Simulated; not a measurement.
# Zn2Li2, PBE with spin-orbit coupling: a self-consistent calculation at fixed positions

Program: an electronic-structure code (development build), plane waves with its own PAW datasets. The cell matches entry 1522318 of the Crystallography Open Database, at 0.978 times its volume per atom.

## Input

Lengths are in Å, energies in eV and positions fractional. Keys for the starting density, mixing and convergence are left out.

```yaml
crystal:
  lattice:
    - [0.0, 3.09384248, 3.09384248]
    - [3.09384248, 0.0, 3.09384248]
    - [3.09384248, 3.09384248, 0.0]
  atoms:
    - { symbol: Zn, position: [0.5, 0.5, 0.5] }
    - { symbol: Zn, position: [0.75, 0.75, 0.75] }
    - { symbol: Li, position: [0.0, 0.0, 0.0] }
    - { symbol: Li, position: [0.25, 0.25, 0.25] }
kpoints:
  mp_grid: { grid: [5, 5, 5], shift: [0.0, 0.0, 0.0] }
magnetization:
  noncollinear: true
  spin_orbit: true
scf:
  occupations: { method: fermi_dirac }
hamiltonian:
  pseudopotentials: { kind: paw_fr }
  xc: pbe
basis:
  ecutwfc: 420
```

## Result

- Free energy: -7048.4555 eV per cell, -1762.1139 eV per atom (its zero depends on the PAW datasets)
- Energy extrapolated to zero smearing: -7048.4307 eV per cell
- Valence electrons: 30
- k-points at the start of the run: 10
- Spin: spinor wavefunctions, with every site's spin moment under 0.01 μB

Electrons near each atom are the smooth valence density's integral over a sphere (radii in Å: Zn 1.40, Li 1.40). The spheres may overlap, only waves up to 11 Å⁻¹ are summed, and the values aren't ionic charges.

| Atom | Electrons |
|---|---|
| Zn 1 | 11.22 |
| Zn 2 | 11.22 |
| Li 3 | 2.76 |
| Li 4 | 2.76 |

Long-wave Fourier components of the smooth valence density, as its integral over the cell times exp(-iG·r), in electrons:

| h k l | d, Å | Re | Im |
|---|---|---|---|
| 0 0 1 | 3.572 | -7.16 | 7.16 |
| 0 1 0 | 3.572 | -7.16 | 7.16 |
| 1 0 0 | 3.572 | -7.16 | 7.16 |
| 1 1 1 | 3.572 | -7.16 | -7.16 |
| 0 1 -1 | 2.188 | 16.7 | 0.00 |
| 1 0 -1 | 2.188 | 16.7 | 0.00 |
| 1 1 2 | 2.188 | 16.7 | 0.00 |
| 1 -1 0 | 2.188 | 16.7 | 0.00 |
| 1 2 1 | 2.188 | 16.7 | 0.00 |
| 2 1 1 | 2.188 | 16.7 | 0.00 |
| 0 1 2 | 1.866 | -4.54 | -4.54 |
| 0 2 1 | 1.866 | -4.54 | -4.54 |
| 1 0 2 | 1.866 | -4.54 | -4.54 |
| 1 1 -1 | 1.866 | -4.54 | 4.54 |

This state isn't known to be the ground state.
